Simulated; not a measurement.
# Sr16S15, PBE: a self-consistent calculation at fixed positions

Program: an electronic-structure code (development build), plane waves with its own PAW datasets. The cell is a crystal's, with a point defect. It was generated, and needn't be a real material.

## Input

Lengths are in Å, energies in eV and positions fractional. Keys for the starting density, mixing and convergence are left out.

```yaml
crystal:
  lattice:
    - [-5.975452, 5.975452, 5.975452]
    - [5.975452, -5.975452, 5.975452]
    - [5.975452, 5.975452, -5.975452]
  atoms:
    - { symbol: Sr, position: [0.0, 0.0, 0.0], spin: 0.1667 }
    - { symbol: Sr, position: [0.0, 0.25, 0.75], spin: 0.1667 }
    - { symbol: Sr, position: [0.0, 0.5, 0.5] }
    - { symbol: Sr, position: [0.0, 0.75, 0.25] }
    - { symbol: Sr, position: [0.25, 0.0, 0.75], spin: 0.1667 }
    - { symbol: Sr, position: [0.25, 0.25, 0.5] }
    - { symbol: Sr, position: [0.25, 0.5, 0.25], spin: 0.1667 }
    - { symbol: Sr, position: [0.25, 0.75, 0.0] }
    - { symbol: Sr, position: [0.5, 0.0, 0.5] }
    - { symbol: Sr, position: [0.5, 0.25, 0.25], spin: 0.1667 }
    - { symbol: Sr, position: [0.5, 0.5, 0.0], spin: 0.1667 }
    - { symbol: Sr, position: [0.5, 0.75, 0.75] }
    - { symbol: Sr, position: [0.75, 0.0, 0.25] }
    - { symbol: Sr, position: [0.75, 0.25, 0.0] }
    - { symbol: Sr, position: [0.75, 0.5, 0.75] }
    - { symbol: Sr, position: [0.75, 0.75, 0.5] }
    - { symbol: S, position: [0.5, 0.5, 0.5] }
    - { symbol: S, position: [0.5, 0.75, 0.25] }
    - { symbol: S, position: [0.5, 0.0, 0.0] }
    - { symbol: S, position: [0.5, 0.25, 0.75] }
    - { symbol: S, position: [0.75, 0.5, 0.25] }
    - { symbol: S, position: [0.75, 0.75, 0.0] }
    - { symbol: S, position: [0.75, 0.0, 0.75] }
    - { symbol: S, position: [0.75, 0.25, 0.5] }
    - { symbol: S, position: [0.0, 0.5, 0.0] }
    - { symbol: S, position: [0.0, 0.75, 0.75] }
    - { symbol: S, position: [0.0, 0.0, 0.5] }
    - { symbol: S, position: [0.0, 0.25, 0.25] }
    - { symbol: S, position: [0.25, 0.5, 0.75] }
    - { symbol: S, position: [0.25, 0.75, 0.5] }
    - { symbol: S, position: [0.25, 0.0, 0.25] }
kpoints:
  mp_grid: { grid: [2, 2, 2], shift: [0.0, 0.0, 0.0] }
magnetization:
  spin_polarized: true
scf:
  occupations: { method: fermi_dirac }
hamiltonian:
  pseudopotentials: { kind: paw }
  xc: pbe
basis:
  ecutwfc: 420
total_charge: 1
```

## Result

- Free energy: -70310.8183 eV per cell, -2268.0909 eV per atom (its zero depends on the PAW datasets)
- Energy extrapolated to zero smearing: -70310.8147 eV per cell
- Valence electrons: 249
- k-points at the start of the run: 3
- Spin: collinear

Electrons near each atom are the smooth valence density's integral over a sphere (radii in Å: Sr 1.40, S 1.32). The spheres may overlap, only waves up to 11 Å⁻¹ are summed, and the values aren't ionic charges. The spin moments are the program's own, from other spheres that don't overlap.

| Atom | Electrons | Spin moment, μB |
|---|---|---|
| Sr 1 | 8.03 | 0.02 |
| Sr 2 | 8.03 | 0.02 |
| Sr 3 | 8.04 | 0.00 |
| Sr 4 | 8.04 | 0.00 |
| Sr 5 | 8.03 | 0.02 |
| Sr 6 | 8.05 | 0.00 |
| Sr 7 | 8.03 | 0.02 |
| Sr 8 | 8.05 | 0.00 |
| Sr 9 | 8.04 | 0.00 |
| Sr 10 | 8.03 | 0.02 |
| Sr 11 | 8.03 | 0.02 |
| Sr 12 | 8.04 | 0.00 |
| Sr 13 | 8.04 | 0.00 |
| Sr 14 | 8.05 | 0.00 |
| Sr 15 | 8.04 | 0.00 |
| Sr 16 | 8.05 | 0.00 |
| S 17 | 5.37 | 0.00 |
| S 18 | 5.37 | 0.00 |
| S 19 | 5.37 | 0.00 |
| S 20 | 5.37 | 0.00 |
| S 21 | 5.37 | 0.00 |
| S 22 | 5.37 | 0.00 |
| S 23 | 5.37 | 0.00 |
| S 24 | 5.37 | 0.00 |
| S 25 | 5.37 | 0.00 |
| S 26 | 5.37 | 0.00 |
| S 27 | 5.37 | 0.00 |
| S 28 | 5.37 | 0.00 |
| S 29 | 5.37 | 0.00 |
| S 30 | 5.37 | 0.00 |
| S 31 | 5.37 | 0.00 |

Long-wave Fourier components of the smooth valence density, as its integral over the cell times exp(-iG·r), in electrons:

| h k l | d, Å | Re | Im |
|---|---|---|---|
| 1 0 -1 | 8.451 | 0.00 | 5.64 |
| 1 -1 0 | 8.451 | -5.64 | 0.00 |
| 0 0 1 | 8.451 | -5.64 | 0.00 |
| 0 1 0 | 8.451 | 0.00 | 5.64 |
| 0 1 -1 | 8.451 | 0.00 | 5.64 |
| 1 0 0 | 8.451 | 0.00 | 5.64 |
| 1 -1 -1 | 5.976 | -5.19 | 0.00 |
| 1 1 -1 | 5.976 | 5.19 | 0.00 |
| 1 -1 1 | 5.976 | -5.19 | 0.00 |
| 2 -1 -1 | 4.879 | 0.00 | 4.64 |
| 0 1 1 | 4.879 | 0.00 | 4.64 |
| 0 1 -2 | 4.879 | 0.00 | 4.64 |
| 0 2 -1 | 4.879 | 4.64 | 0.00 |
| 1 0 1 | 4.879 | 0.00 | 4.64 |

This state isn't known to be the ground state.
